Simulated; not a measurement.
# O4TbBi2I, PBE: a self-consistent calculation at fixed positions

Program: an electronic-structure code (development build), plane waves with its own PAW datasets. The cell is strained, with displaced atoms. It was generated, and needn't be a real material.

## Input

Lengths are in Å, energies in eV and positions fractional. Keys for the starting density, mixing and convergence are left out.

```yaml
crystal:
  lattice:
    - [3.907106, 0.106756, -0.008479]
    - [0.106756, 3.880816, -0.011232]
    - [-0.020741, -0.027475, 9.580761]
  atoms:
    - { symbol: O, position: [0.541644, 0.028904, 0.851216] }
    - { symbol: O, position: [0.9903, 0.478871, 0.874354] }
    - { symbol: O, position: [0.488104, 0.02758, 0.143015] }
    - { symbol: O, position: [0.049961, 0.517841, 0.158037] }
    - { symbol: Tb, position: [0.061756, 0.055484, 0.016313] }
    - { symbol: Bi, position: [0.493945, 0.532621, 0.739988] }
    - { symbol: Bi, position: [0.545911, 0.506047, 0.261584] }
    - { symbol: I, position: [0.969965, 0.01307, 0.485204] }
kpoints:
  mp_grid: { grid: [5, 5, 2], shift: [0.5, 0.5, 0.0] }
magnetization:
  spin_polarized: false
scf:
  occupations: { method: fermi_dirac }
  lower_state_search: "off"
hamiltonian:
  pseudopotentials: { kind: paw }
  xc: pbe
basis:
  ecutwfc: 420
```

## Result

- Free energy: -44517.5261 eV per cell, -5564.6908 eV per atom (its zero depends on the PAW datasets)
- Energy extrapolated to zero smearing: -44517.1668 eV per cell
- Valence electrons: 90
- k-points at the start of the run: 26
- Spin: not polarised

Electrons near each atom are the smooth valence density's integral over a sphere (radii in Å: O 0.95, Tb 1.40, Bi 1.40, I 1.40). The spheres may overlap, only waves up to 11 Å⁻¹ are summed, and the values aren't ionic charges.

| Atom | Electrons |
|---|---|
| O 1 | 5.65 |
| O 2 | 5.65 |
| O 3 | 5.74 |
| O 4 | 5.73 |
| Tb 5 | 17.10 |
| Bi 6 | 12.68 |
| Bi 7 | 12.80 |
| I 8 | 15.14 |

Long-wave Fourier components of the smooth valence density, as its integral over the cell times exp(-iG·r), in electrons:

| h k l | d, Å | Re | Im |
|---|---|---|---|
| 0 0 1 | 9.581 | 14.4 | -3.91 |
| 0 0 2 | 4.790 | 1.05 | 0.08 |
| 1 0 0 | 3.903 | 5.57 | -0.81 |
| 0 1 0 | 3.876 | 5.73 | -5.24 |
| 1 0 -1 | 3.619 | 2.39 | -4.30 |
| 1 0 1 | 3.609 | 2.06 | -10.5 |
| 0 1 -1 | 3.600 | 2.95 | -3.51 |
| 0 1 1 | 3.587 | 0.83 | -6.28 |
| 0 0 3 | 3.193 | -11.9 | -4.62 |
| 1 0 -2 | 3.032 | 41.1 | -4.42 |
| 0 1 -2 | 3.022 | 35.2 | -5.40 |
| 1 0 2 | 3.020 | 31.6 | -3.70 |
| 0 1 2 | 3.005 | 36.2 | -7.37 |
| 1 1 0 | 2.829 | 15.4 | -6.77 |

This state isn't known to be the ground state.
